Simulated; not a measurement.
# HoS2Na, r2SCAN: a self-consistent calculation at fixed positions

Program: an electronic-structure code (development build), plane waves with its own PAW datasets. The cell is strained, with displaced atoms. It was generated, and needn't be a real material.

## Input

Lengths are in Å, energies in eV and positions fractional. Keys for the starting density, mixing and convergence are left out.

```yaml
crystal:
  lattice:
    - [2.151835, 3.477766, -0.052427]
    - [-1.941681, 3.356434, 0.004056]
    - [-0.1645, -2.324762, 6.606503]
  atoms:
    - { symbol: Ho, position: [0.081049, 0.975572, 0.016228] }
    - { symbol: S, position: [0.128481, 0.291554, 0.757729] }
    - { symbol: S, position: [0.728992, 0.804791, 0.217785] }
    - { symbol: Na, position: [0.487416, 0.459459, 0.473066] }
kpoints:
  mp_grid: { grid: [5, 5, 3], shift: [0.0, 0.5, 0.0] }
magnetization:
  spin_polarized: false
scf:
  occupations: { method: fermi_dirac }
  lower_state_search: standard
hamiltonian:
  pseudopotentials: { kind: paw }
  xc: r2scan
basis:
  ecutwfc: 500
```

## Result

- Free energy: -14635.2406 eV per cell, -3658.8101 eV per atom (its zero depends on the PAW datasets)
- Energy extrapolated to zero smearing: -14635.0631 eV per cell
- Valence electrons: 42
- k-points at the start of the run: 38
- Spin: not polarised

Electrons near each atom are the smooth valence density's integral over a sphere (radii in Å: Ho 1.40, S 1.32, Na 1.40). The spheres may overlap, only waves up to 11 Å⁻¹ are summed, and the values aren't ionic charges.

| Atom | Electrons |
|---|---|
| Ho 1 | 18.95 |
| S 2 | 5.37 |
| S 3 | 5.50 |
| Na 4 | 8.30 |

Long-wave Fourier components of the smooth valence density, as the integral over the cell of the density times exp(-iG·r), in electrons:

| h k l | d, Å | Re | Im |
|---|---|---|---|
| 0 0 1 | 6.588 | 11.7 | -3.12 |
| 1 0 0 | 3.525 | 7.86 | -6.87 |
| 1 0 -1 | 3.419 | 14.8 | -8.65 |
| 0 1 0 | 3.376 | 7.89 | 0.41 |
| 1 1 -1 | 3.370 | 4.12 | -5.04 |
| 0 0 2 | 3.294 | 14.6 | -1.55 |
| 0 1 -1 | 3.213 | 14.9 | 6.41 |
| 1 1 0 | 3.213 | 14.1 | -3.51 |
| 1 0 1 | 2.869 | 21.3 | -3.45 |
| 0 1 1 | 2.832 | 23.6 | 2.23 |
| 1 1 -2 | 2.825 | 23.2 | -2.01 |
| 1 0 -2 | 2.705 | 3.54 | -2.90 |
| 1 1 1 | 2.567 | 6.12 | -8.14 |
| 0 1 -2 | 2.564 | 3.96 | 5.27 |

This state isn't known to be the ground state. Spin polarisation was switched off, and a magnetic state may lie much lower.
